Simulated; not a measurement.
# Nb3Se2O8H, LDA: a self-consistent calculation at fixed positions

Program: an electronic-structure code (development build), plane waves with its own PAW datasets. The cell is a known structure type with other elements put in, at an estimated volume. It was generated, and needn't be a real material.

## Input

Lengths are in Å, energies in eV and positions fractional. Keys for the starting density, mixing and convergence are left out.

```yaml
crystal:
  lattice:
    - [4.63160443, 2.71446629, 0.0]
    - [4.63160443, -2.71446629, 0.0]
    - [2.74398911, 0.0, -6.64096437]
  atoms:
    - { symbol: Nb, position: [0.0, 0.0, 0.0], spin: 1.0 }
    - { symbol: Nb, position: [0.19761, 0.19761, 0.39275], spin: 1.0 }
    - { symbol: Nb, position: [0.80239, 0.80239, 0.60725], spin: -1.0 }
    - { symbol: Se, position: [0.42686, 0.42686, 0.76527] }
    - { symbol: Se, position: [0.57314, 0.57314, 0.23473] }
    - { symbol: O, position: [0.6978, 0.27512, 0.30896] }
    - { symbol: O, position: [0.72488, 0.3022, 0.69104] }
    - { symbol: O, position: [0.3022, 0.72488, 0.69104] }
    - { symbol: O, position: [0.27512, 0.6978, 0.30896] }
    - { symbol: O, position: [0.3905, 0.3905, 0.9789] }
    - { symbol: O, position: [0.6095, 0.6095, 0.0211] }
    - { symbol: O, position: [0.28748, 0.28748, 0.7374] }
    - { symbol: O, position: [0.71252, 0.71252, 0.2626] }
    - { symbol: H, position: [0.5, 0.5, 0.0] }
kpoints:
  mp_grid: { grid: [4, 4, 3], shift: [0.0, 0.0, 0.0] }
magnetization:
  spin_polarized: true
scf:
  occupations: { method: fermi_dirac }
hamiltonian:
  pseudopotentials: { kind: paw }
  xc: lda
basis:
  ecutwfc: 420
```

## Result

- Free energy: -28508.2852 eV per cell, -2036.3061 eV per atom (its zero depends on the PAW datasets)
- Energy extrapolated to zero smearing: -28508.0963 eV per cell
- Valence electrons: 120
- k-points at the start of the run: 17
- Spin: collinear
- Total spin moment of the cell: about 3.4 μB

Electrons near each atom are the smooth valence density's integral over a sphere (radii in Å: Nb 1.40, Se 1.40, O 0.95, H 0.66). The spheres may overlap, only waves up to 11 Å⁻¹ are summed, and the values aren't ionic charges. The spin moments are the program's own, from other spheres that don't overlap.

| Atom | Electrons | Spin moment, μB |
|---|---|---|
| Nb 1 | 11.08 | 2.14 |
| Nb 2 | 11.10 | 1.96 |
| Nb 3 | 11.09 | -1.93 |
| Se 4 | 23.76 | 0.00 |
| Se 5 | 23.76 | 0.00 |
| O 6 | 6.36 | 0.02 |
| O 7 | 6.36 | 0.00 |
| O 8 | 6.36 | 0.00 |
| O 9 | 6.36 | 0.02 |
| O 10 | 6.37 | 0.02 |
| O 11 | 6.37 | 0.01 |
| O 12 | 6.37 | 0.00 |
| O 13 | 6.37 | 0.01 |
| H 14 | 1.20 | 0.00 |

Long-wave Fourier components of the smooth valence density, as its integral over the cell times exp(-iG·r), in electrons:

| h k l | d, Å | Re | Im |
|---|---|---|---|
| 0 0 1 | 6.641 | -0.60 | 0.01 |
| 0 1 0 | 4.585 | -23.9 | 0.02 |
| 1 0 0 | 4.585 | -23.9 | 0.02 |
| 1 1 1 | 4.455 | -11.8 | 0.01 |
| 1 1 0 | 4.281 | 23.7 | 0.02 |
| 1 0 1 | 4.195 | 6.54 | 0.02 |
| 0 1 1 | 4.195 | 6.54 | 0.02 |
| 0 1 -1 | 3.457 | -14.8 | 0.00 |
| 1 0 -1 | 3.457 | -14.8 | 0.00 |
| 0 0 2 | 3.321 | -24.5 | 0.02 |
| 1 1 2 | 3.305 | -9.97 | -0.02 |
| 1 1 -1 | 3.099 | 38.7 | 0.02 |
| 0 1 2 | 2.996 | 39.2 | 0.01 |
| 1 0 2 | 2.996 | 39.2 | 0.01 |

This state isn't known to be the ground state.
